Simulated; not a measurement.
# Ni2FSi2, revPBE: a self-consistent calculation at fixed positions

Program: an electronic-structure code (development build), plane waves with its own PAW datasets. The cell is a known structure type with other elements put in, at an estimated volume. It was generated, and needn't be a real material.

## Input

Lengths are in Å, energies in eV and positions fractional. Keys for the starting density, mixing and convergence are left out.

```yaml
crystal:
  lattice:
    - [0.0, 3.63029736, 0.0]
    - [3.63029736, 0.0, 0.0]
    - [1.81514918, 1.81514918, -4.30849313]
  atoms:
    - { symbol: Ni, position: [0.75, 0.25, 0.5], spin: 2, spin_axis: [-0.22617, -0.96104, 0.15892] }
    - { symbol: Ni, position: [0.25, 0.75, 0.5], spin: 2, spin_axis: [0.69174, 0.33538, 0.63954] }
    - { symbol: F, position: [0.0, 0.0, 0.0] }
    - { symbol: Si, position: [0.371, 0.371, 0.258] }
    - { symbol: Si, position: [0.629, 0.629, 0.742] }
kpoints:
  mp_grid: { grid: [5, 5, 4], shift: [0.5, 0.5, 0.0] }
magnetization:
  noncollinear: true
  spin_orbit: false
scf:
  occupations: { method: fermi_dirac }
hamiltonian:
  pseudopotentials: { kind: paw }
  xc: revpbe
basis:
  ecutwfc: 420
```

## Result

- Free energy: -13769.5437 eV per cell, -2753.9087 eV per atom (its zero depends on the PAW datasets)
- Energy extrapolated to zero smearing: -13769.5034 eV per cell
- Valence electrons: 51
- k-points at the start of the run: 33
- Spin: spinor wavefunctions, with every site's spin moment under 0.01 μB

Electrons near each atom are the smooth valence density's integral over a sphere (radii in Å: Ni 1.38, F 0.96, Si 1.40). The spheres may overlap, only waves up to 11 Å⁻¹ are summed, and the values aren't ionic charges.

| Atom | Electrons |
|---|---|
| Ni 1 | 18.64 |
| Ni 2 | 18.64 |
| F 3 | 6.61 |
| Si 4 | 4.52 |
| Si 5 | 4.52 |

Long-wave Fourier components of the smooth valence density, as its integral over the cell times exp(-iG·r), in electrons:

| h k l | d, Å | Re | Im |
|---|---|---|---|
| 0 0 1 | 4.309 | -25.1 | 0.00 |
| 0 1 0 | 3.345 | 3.83 | 0.00 |
| 0 1 1 | 3.345 | 3.83 | 0.00 |
| 1 0 0 | 3.345 | 3.83 | 0.00 |
| 1 0 1 | 3.345 | 3.83 | 0.00 |
| 1 1 1 | 2.567 | -18.7 | 0.00 |
| 1 -1 0 | 2.567 | -18.7 | 0.00 |
| 0 1 2 | 2.252 | 4.99 | 0.00 |
| 0 1 -1 | 2.252 | 4.99 | 0.00 |
| 1 0 2 | 2.252 | 4.99 | 0.00 |
| 1 0 -1 | 2.252 | 4.99 | 0.00 |
| 1 1 0 | 2.205 | 27.0 | 0.00 |
| 1 1 2 | 2.205 | 27.0 | 0.00 |
| 1 -1 1 | 2.205 | 27.0 | 0.00 |

This state isn't known to be the ground state.
